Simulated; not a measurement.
# Cu4Se8Tm4, PBE: a self-consistent calculation at fixed positions

Program: an electronic-structure code (development build), plane waves with its own PAW datasets. The cell is a known structure type with other elements put in, then strained and with its atoms displaced. It was generated, and needn't be a real material.

## Input

Lengths are in Å, energies in eV and positions fractional. Keys for the starting density, mixing and convergence are left out.

```yaml
crystal:
  lattice:
    - [13.882833, -0.158353, -0.193763]
    - [-0.047037, 3.993271, 0.010225]
    - [-0.091394, 0.016237, 6.188623]
  atoms:
    - { symbol: Cu, position: [0.449907, 0.254327, 0.371663] }
    - { symbol: Cu, position: [0.064628, 0.796012, 0.900765] }
    - { symbol: Cu, position: [0.942723, 0.262302, 0.112892] }
    - { symbol: Cu, position: [0.552149, 0.730584, 0.612192] }
    - { symbol: Se, position: [0.460166, 0.222543, 0.777232] }
    - { symbol: Se, position: [0.045045, 0.776621, 0.267887] }
    - { symbol: Se, position: [0.966472, 0.250044, 0.748326] }
    - { symbol: Se, position: [0.536837, 0.72633, 0.262282] }
    - { symbol: Se, position: [0.282895, 0.225151, 0.232088] }
    - { symbol: Se, position: [0.20897, 0.747605, 0.738079] }
    - { symbol: Se, position: [0.794566, 0.257365, 0.292063] }
    - { symbol: Se, position: [0.717374, 0.750227, 0.752686] }
    - { symbol: Tm, position: [0.135019, 0.238005, 0.517128] }
    - { symbol: Tm, position: [0.36761, 0.760165, 0.005012] }
    - { symbol: Tm, position: [0.633446, 0.218053, 0.002087] }
    - { symbol: Tm, position: [0.860093, 0.764135, 0.508016] }
kpoints:
  mp_grid: { grid: [2, 5, 3], shift: [0.0, 0.0, 0.0] }
magnetization:
  spin_polarized: false
scf:
  occupations: { method: fermi_dirac }
  lower_state_search: "off"
hamiltonian:
  pseudopotentials: { kind: paw }
  xc: pbe
basis:
  ecutwfc: 420
```

## Result

- Free energy: -121913.9824 eV per cell, -7619.6239 eV per atom (its zero depends on the PAW datasets)
- Energy extrapolated to zero smearing: -121913.2127 eV per cell
- Valence electrons: 296
- k-points at the start of the run: 16
- Spin: not polarised

Electrons near each atom are the smooth valence density's integral over a sphere (radii in Å: Cu 1.40, Se 1.40, Tm 1.40). The spheres may overlap, only waves up to 11 Å⁻¹ are summed, and the values aren't ionic charges.

| Atom | Electrons |
|---|---|
| Cu 1 | 18.62 |
| Cu 2 | 18.70 |
| Cu 3 | 18.60 |
| Cu 4 | 18.72 |
| Se 5 | 15.25 |
| Se 6 | 15.23 |
| Se 7 | 15.24 |
| Se 8 | 15.37 |
| Se 9 | 15.18 |
| Se 10 | 15.32 |
| Se 11 | 15.30 |
| Se 12 | 15.22 |
| Tm 13 | 21.06 |
| Tm 14 | 21.00 |
| Tm 15 | 20.88 |
| Tm 16 | 21.12 |

Long-wave Fourier components of the smooth valence density, as its integral over the cell times exp(-iG·r), in electrons:

| h k l | d, Å | Re | Im |
|---|---|---|---|
| 1 0 0 | 13.876 | 0.09 | -1.51 |
| 2 0 0 | 6.938 | 43.2 | -2.48 |
| 0 0 1 | 6.187 | -1.26 | 0.30 |
| 1 0 -1 | 5.712 | -8.30 | -9.24 |
| 1 0 1 | 5.591 | -8.24 | -3.11 |
| 2 0 -1 | 4.685 | -25.4 | 4.22 |
| 3 0 0 | 4.625 | -11.5 | -4.53 |
| 2 0 1 | 4.553 | 32.3 | -2.08 |
| 0 1 0 | 3.992 | 12.4 | -0.40 |
| 1 -1 0 | 3.861 | 4.49 | -2.38 |
| 1 1 0 | 3.813 | 5.80 | -6.67 |
| 3 0 -1 | 3.756 | 80.1 | 0.74 |
| 3 0 1 | 3.655 | 85.9 | -1.13 |
| 2 -1 0 | 3.495 | -16.0 | -0.17 |

This state isn't known to be the ground state.
